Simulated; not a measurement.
# CrO2S4Nd2, r2SCAN: a self-consistent calculation at fixed positions

Program: an electronic-structure code (development build), plane waves with its own PAW datasets. The cell is a crystal's, with a point defect. It was generated, and needn't be a real material.

## Input

Lengths are in Å, energies in eV and positions fractional. Keys for the starting density, mixing and convergence are left out.

```yaml
crystal:
  lattice:
    - [0.029207, -0.005109, 3.805991]
    - [-0.072513, -7.521459, 0.011203]
    - [5.76052, 0.070026, 1.948478]
  atoms:
    - { symbol: Cr, position: [0.984424, 0.00015, 0.003738] }
    - { symbol: O, position: [0.834735, 0.945023, 0.329081] }
    - { symbol: O, position: [0.175754, 0.066176, 0.661209] }
    - { symbol: S, position: [0.563234, 0.796688, 0.902622] }
    - { symbol: S, position: [0.44549, 0.200231, 0.091206] }
    - { symbol: Nd, position: [0.2536, 0.803906, 0.475165] }
    - { symbol: Nd, position: [0.741516, 0.202053, 0.533706] }
    - { symbol: S, position: [0.861393, 0.522258, 0.271723] }
    - { symbol: S, position: [0.129989, 0.458035, 0.724673] }
kpoints:
  mp_grid: { grid: [5, 3, 3], shift: [0.0, 0.0, 0.0] }
magnetization:
  spin_polarized: false
scf:
  occupations: { method: fermi_dirac }
  lower_state_search: standard
hamiltonian:
  pseudopotentials: { kind: paw }
  xc: r2scan
total_charge: 1
basis:
  ecutwfc: 500
```

## Result

- Free energy: -22847.2875 eV per cell, -2538.5875 eV per atom (its zero depends on the PAW datasets)
- Energy extrapolated to zero smearing: -22846.9235 eV per cell
- Valence electrons: 77
- k-points at the start of the run: 23
- Spin: not polarised

Electrons near each atom are the smooth valence density's integral over a sphere (radii in Å: Cr 1.40, O 0.95, S 1.32, Nd 1.40). The spheres may overlap, only waves up to 11 Å⁻¹ are summed, and the values aren't ionic charges.

| Atom | Electrons |
|---|---|
| Cr 1 | 13.42 |
| O 2 | 5.74 |
| O 3 | 5.74 |
| S 4 | 5.16 |
| S 5 | 5.16 |
| Nd 6 | 11.43 |
| Nd 7 | 11.49 |
| S 8 | 4.97 |
| S 9 | 5.00 |

Long-wave Fourier components of the smooth valence density, as its integral over the cell times exp(-iG·r), in electrons:

| h k l | d, Å | Re | Im |
|---|---|---|---|
| 0 1 0 | 7.520 | 23.8 | -1.15 |
| 0 0 1 | 5.744 | -8.22 | 0.30 |
| 0 1 -1 | 4.615 | -0.11 | 0.67 |
| 0 1 1 | 4.517 | 7.68 | 0.03 |
| 0 2 0 | 3.760 | 5.24 | 0.65 |
| 1 0 1 | 3.630 | 10.7 | 1.02 |
| 1 0 0 | 3.596 | 12.5 | 1.15 |
| 1 -1 1 | 3.274 | 16.5 | 1.06 |
| 1 1 1 | 3.264 | -0.09 | 0.63 |
| 1 1 0 | 3.257 | 15.8 | 0.48 |
| 1 -1 0 | 3.232 | 0.80 | 0.59 |
| 0 2 -1 | 3.179 | 9.53 | 1.15 |
| 0 2 1 | 3.114 | 15.2 | -1.75 |
| 0 0 2 | 2.872 | 13.4 | -1.36 |

This state isn't known to be the ground state.
